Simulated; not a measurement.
# Cl6Al, a composed functional: a self-consistent calculation at fixed positions

Program: an electronic-structure code (development build), plane waves with its own PAW datasets. The cell is a crystal's, with a point defect. It was generated, and needn't be a real material.

## Input

Lengths are in Å, energies in eV and positions fractional. Keys for the starting density, mixing and convergence are left out.

```yaml
crystal:
  lattice:
    - [3.066758, 5.2656, 0.044477]
    - [3.041483, -5.250994, -0.018801]
    - [1.963217, -0.031347, -5.786046]
  atoms:
    - { symbol: Cl, position: [0.442318, 0.049052, 0.225945] }
    - { symbol: Cl, position: [0.905768, 0.54235, 0.778702] }
    - { symbol: Cl, position: [0.593269, 0.933104, 0.813029] }
    - { symbol: Cl, position: [0.080565, 0.439413, 0.209849] }
    - { symbol: Cl, position: [0.184647, 0.182037, 0.76992] }
    - { symbol: Cl, position: [0.726621, 0.732507, 0.236333] }
    - { symbol: Al, position: [0.832035, 0.169011, 0.005893] }
kpoints:
  mp_grid: { grid: [4, 4, 3], shift: [0.5, 0.0, 0.5] }
magnetization:
  spin_polarized: false
scf:
  occupations: { method: fermi_dirac }
  lower_state_search: "off"
hamiltonian:
  pseudopotentials: { kind: paw }
  xc: { exchange: slater, correlation: lyp }
basis:
  ecutwfc: 420
```

## Result

- Free energy: -6666.4929 eV per cell, -952.3561 eV per atom (its zero depends on the PAW datasets)
- Energy extrapolated to zero smearing: -6666.2861 eV per cell
- Valence electrons: 45
- k-points at the start of the run: 24
- Spin: not polarised

Electrons near each atom are the smooth valence density's integral over a sphere (radii in Å: Cl 1.28, Al 1.40). The spheres may overlap, only waves up to 11 Å⁻¹ are summed, and the values aren't ionic charges.

| Atom | Electrons |
|---|---|
| Cl 1 | 6.03 |
| Cl 2 | 6.03 |
| Cl 3 | 6.06 |
| Cl 4 | 6.00 |
| Cl 5 | 5.98 |
| Cl 6 | 5.93 |
| Al 7 | 2.73 |

Long-wave Fourier components of the smooth valence density, as its integral over the cell times exp(-iG·r), in electrons:

| h k l | d, Å | Re | Im |
|---|---|---|---|
| 0 0 1 | 5.794 | 8.56 | -0.38 |
| 1 -1 0 | 5.258 | -4.16 | 2.81 |
| 1 0 0 | 5.092 | 1.80 | 3.23 |
| 0 1 0 | 5.056 | 2.20 | -0.95 |
| 0 1 1 | 4.490 | 4.30 | 0.89 |
| 1 0 1 | 4.479 | 0.45 | 5.06 |
| 1 -1 -1 | 3.918 | -3.03 | 1.00 |
| 1 -1 1 | 3.870 | -1.53 | 3.24 |
| 1 0 -1 | 3.393 | 0.00 | -1.62 |
| 0 1 -1 | 3.367 | -1.51 | -1.88 |
| 2 -1 0 | 3.010 | 0.92 | -0.38 |
| 1 1 1 | 2.999 | -0.96 | 1.14 |
| 1 -2 0 | 2.988 | 0.88 | -0.02 |
| 0 0 2 | 2.897 | -17.0 | 1.18 |

This state isn't known to be the ground state.
